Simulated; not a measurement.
# Cu2Na2Te2, PBE +U: a self-consistent calculation at fixed positions

Program: an electronic-structure code (development build), plane waves with its own PAW datasets. The cell is strained, with displaced atoms. It was generated, and needn't be a real material.

## Input

Lengths are in Å, energies in eV and positions fractional. Keys for the starting density, mixing and convergence are left out.

```yaml
crystal:
  lattice:
    - [4.301866, -0.031063, -0.16307]
    - [-0.031063, 4.151366, -0.019487]
    - [-0.264709, -0.031633, 7.127499]
  atoms:
    - { symbol: Cu, position: [0.743372, 0.269942, 0.50713] }
    - { symbol: Cu, position: [0.233719, 0.763409, 0.50233] }
    - { symbol: Na, position: [0.233674, 0.252471, 0.164076] }
    - { symbol: Na, position: [0.749344, 0.735421, 0.858969] }
    - { symbol: Te, position: [0.307054, 0.252586, 0.715013] }
    - { symbol: Te, position: [0.792736, 0.75501, 0.295396] }
kpoints:
  mp_grid: { grid: [4, 4, 3], shift: [0.0, 0.5, 0.5] }
magnetization:
  spin_polarized: false
scf:
  occupations: { method: fermi_dirac, width: 0.0268 }
  lower_state_search: "off"
hamiltonian:
  pseudopotentials: { kind: paw }
  xc: pbe
  hubbard: { projectors: atomic, sites: [{ species: Cu, l: d, u_eff: 6.98 }] }
basis:
  ecutwfc: 420
```

## Result

- Free energy: -30184.6013 eV per cell, -5030.7669 eV per atom (its zero depends on the PAW datasets)
- Energy extrapolated to zero smearing: -30184.6013 eV per cell
- Valence electrons: 88
- k-points at the start of the run: 24
- Spin: not polarised

Electrons near each atom are the smooth valence density's integral over a sphere (radii in Å: Cu 1.40, Na 1.40, Te 1.40). The spheres may overlap, only waves up to 11 Å⁻¹ are summed, and the values aren't ionic charges.

| Atom | Electrons |
|---|---|
| Cu 1 | 18.69 |
| Cu 2 | 18.81 |
| Na 3 | 8.30 |
| Na 4 | 8.32 |
| Te 5 | 14.35 |
| Te 6 | 14.38 |

Eigenvalues of the Hubbard occupation matrices (for one spin):

- Cu 1 3d: 0.99 0.99 0.99 0.99 0.99
- Cu 2 3d: 0.99 0.99 0.99 0.99 0.99

Long-wave Fourier components of the smooth valence density, as the integral over the cell of the density times exp(-iG·r), in electrons:

| h k l | d, Å | Re | Im |
|---|---|---|---|
| 0 0 1 | 7.112 | -33.7 | 0.61 |
| 1 0 0 | 4.293 | 0.66 | 0.46 |
| 0 1 0 | 4.151 | -1.29 | 0.04 |
| 1 0 -1 | 3.803 | -9.13 | 7.51 |
| 0 1 -1 | 3.601 | -9.83 | 1.04 |
| 0 1 1 | 3.570 | 9.95 | -0.92 |
| 1 0 1 | 3.559 | 7.24 | -7.03 |
| 0 0 2 | 3.556 | 7.46 | 0.08 |
| 1 -1 0 | 3.007 | 2.47 | -10.4 |
| 1 1 0 | 2.962 | -1.67 | 4.02 |
| 1 0 -2 | 2.845 | 20.7 | 0.11 |
| 1 -1 -1 | 2.816 | 29.0 | 7.73 |
| 1 1 -1 | 2.793 | -30.9 | -2.64 |
| 1 -1 1 | 2.725 | 32.7 | 4.70 |

This state isn't known to be the ground state.
